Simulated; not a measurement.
# O3PbTi, PBEsol with spin-orbit coupling: a self-consistent calculation at fixed positions

Program: an electronic-structure code (development build), plane waves with its own PAW datasets. The cell is strained, with displaced atoms. It was generated, and needn't be a real material.

## Input

Lengths are in Å, energies in eV and positions fractional. Keys for the starting density, mixing and convergence are left out.

```yaml
crystal:
  lattice:
    - [3.86119208, 0.0666641, 0.04148086]
    - [0.0666641, 3.92673314, -0.02147453]
    - [0.04393429, -0.02274466, 4.02899909]
  atoms:
    - { symbol: O, position: [0.49948791, 0.99567148, 0.62305395] }
    - { symbol: O, position: [0.00220615, 0.49962722, 0.6113997] }
    - { symbol: O, position: [0.49946185, 0.49398, 0.13442816] }
    - { symbol: Pb, position: [0.99892749, 0.99691137, 0.00222855] }
    - { symbol: Ti, position: [0.49760927, 0.49152296, 0.53174655], spin: 1, spin_axis: [0.0109, -0.00564, 0.99992] }
kpoints:
  mp_grid: { grid: [5, 5, 5], shift: [0.0, 0.0, 0.5] }
magnetization:
  noncollinear: true
  spin_orbit: true
scf:
  occupations: { method: fermi_dirac, width: 0.0233 }
hamiltonian:
  pseudopotentials: { kind: paw_fr }
  xc: pbesol
basis:
  ecutwfc: 420
```

## Result

- Free energy: -15952.6794 eV per cell, -3190.5359 eV per atom (its zero depends on the PAW datasets)
- Energy extrapolated to zero smearing: -15952.6794 eV per cell
- Valence electrons: 44
- k-points at the start of the run: 125
- Spin: spinor wavefunctions, with every site's spin moment under 0.01 μB

Electrons near each atom are the smooth valence density's integral over a sphere (radii in Å: O 0.95, Pb 1.40, Ti 1.40). The spheres may overlap, only waves up to 11 Å⁻¹ are summed, and the values aren't ionic charges.

| Atom | Electrons |
|---|---|
| O 1 | 5.69 |
| O 2 | 5.70 |
| O 3 | 5.83 |
| Pb 4 | 11.89 |
| Ti 5 | 12.75 |

Long-wave Fourier components of the smooth valence density, as the integral over the cell of the density times exp(-iG·r), in electrons:

| h k l | d, Å | Re | Im |
|---|---|---|---|
| 0 0 1 | 4.028 | -3.29 | 4.61 |
| 0 1 0 | 3.925 | -4.32 | -0.34 |
| 1 0 0 | 3.859 | -4.33 | -0.17 |
| 0 1 -1 | 2.828 | 11.2 | -1.66 |
| 1 0 1 | 2.818 | 10.7 | 1.71 |
| 1 1 0 | 2.800 | 9.41 | 0.75 |
| 0 1 1 | 2.795 | 10.9 | 2.26 |
| 1 0 -1 | 2.756 | 10.3 | -1.29 |
| 1 -1 0 | 2.705 | 9.10 | -0.31 |
| 1 1 1 | 2.308 | 7.65 | -6.65 |
| 1 1 -1 | 2.291 | 7.40 | 6.41 |
| 1 -1 1 | 2.271 | 7.23 | -6.48 |
| 1 -1 -1 | 2.222 | 7.28 | 6.23 |
| 0 0 2 | 2.014 | 8.91 | -11.1 |

This state isn't known to be the ground state.
